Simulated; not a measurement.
# Nb4Cr8, a composed functional: a self-consistent calculation at fixed positions

Program: an electronic-structure code (development build), plane waves with its own PAW datasets. The cell is a slab in vacuum. It was generated, and needn't be a real material.

## Input

Lengths are in Å, energies in eV and positions fractional. Keys for the starting density, mixing and convergence are left out.

```yaml
crystal:
  lattice:
    - [4.837971, 0.0, 0.0]
    - [2.344422, -4.340031, 0.0]
    - [0.0, 0.0, 24.51610311]
  atoms:
    - { symbol: Nb, position: [0.281434, 0.299039, 0.49036373] }
    - { symbol: Nb, position: [0.619938, 0.649068, 0.65328911] }
    - { symbol: Nb, position: [0.29958, 0.330337, 0.36553524] }
    - { symbol: Nb, position: [0.674892, 0.634471, 0.5296018] }
    - { symbol: Cr, position: [0.780848, 0.823278, 0.42776589] }
    - { symbol: Cr, position: [0.134744, 0.159401, 0.59245131] }
    - { symbol: Cr, position: [0.332778, 0.813236, 0.42747629] }
    - { symbol: Cr, position: [0.671431, 0.141667, 0.59173075] }
    - { symbol: Cr, position: [0.82387, 0.298861, 0.4343501] }
    - { symbol: Cr, position: [0.146002, 0.647545, 0.59365025] }
    - { symbol: Cr, position: [0.663064, 0.640448, 0.34671089] }
    - { symbol: Cr, position: [0.985678, 0.988545, 0.50725048] }
kpoints:
  mp_grid: { grid: [4, 4, 1], shift: [0.5, 0.5, 0.0] }
magnetization:
  spin_polarized: false
scf:
  occupations: { method: fermi_dirac }
  lower_state_search: "off"
hamiltonian:
  pseudopotentials: { kind: paw }
  xc: { exchange: rpw86, correlation: pbe }
efield:
  axis: 3
  dipole_correction: true
basis:
  ecutwfc: 420
```

## Result

- Free energy: -45567.5497 eV per cell, -3797.2958 eV per atom (its zero depends on the PAW datasets)
- Energy extrapolated to zero smearing: -45567.2581 eV per cell
- Valence electrons: 164
- k-points at the start of the run: 8
- Spin: not polarised

Electrons near each atom are the smooth valence density's integral over a sphere (radii in Å: Nb 1.40, Cr 1.40). The spheres may overlap, only waves up to 11 Å⁻¹ are summed, and the values aren't ionic charges.

| Atom | Electrons |
|---|---|
| Nb 1 | 11.44 |
| Nb 2 | 11.13 |
| Nb 3 | 11.16 |
| Nb 4 | 11.38 |
| Cr 5 | 13.96 |
| Cr 6 | 13.75 |
| Cr 7 | 13.92 |
| Cr 8 | 13.71 |
| Cr 9 | 13.95 |
| Cr 10 | 13.66 |
| Cr 11 | 13.34 |
| Cr 12 | 14.03 |

Long-wave Fourier components of the smooth valence density, as its integral over the cell times exp(-iG·r), in electrons:

| h k l | d, Å | Re | Im |
|---|---|---|---|
| 0 0 1 | 24.516 | -136 | -3.11 |
| 0 0 2 | 12.258 | 69.2 | 3.13 |
| 0 0 3 | 8.172 | -3.72 | -0.44 |
| 0 0 4 | 6.129 | -30.6 | -1.13 |
| 0 0 5 | 4.903 | 31.4 | -2.13 |
| 0 1 0 | 4.340 | -2.12 | 7.40 |
| 0 1 1 | 4.274 | -0.03 | 1.52 |
| 0 1 -1 | 4.274 | -6.22 | -8.42 |
| 1 0 0 | 4.257 | 0.86 | 11.2 |
| 1 1 0 | 4.195 | -0.77 | -14.6 |
| 1 0 1 | 4.194 | -2.37 | -1.78 |
| 1 0 -1 | 4.194 | -8.56 | -13.4 |
| 1 1 1 | 4.135 | -6.78 | 16.3 |
| 1 1 -1 | 4.135 | 2.38 | 2.18 |

This state isn't known to be the ground state.
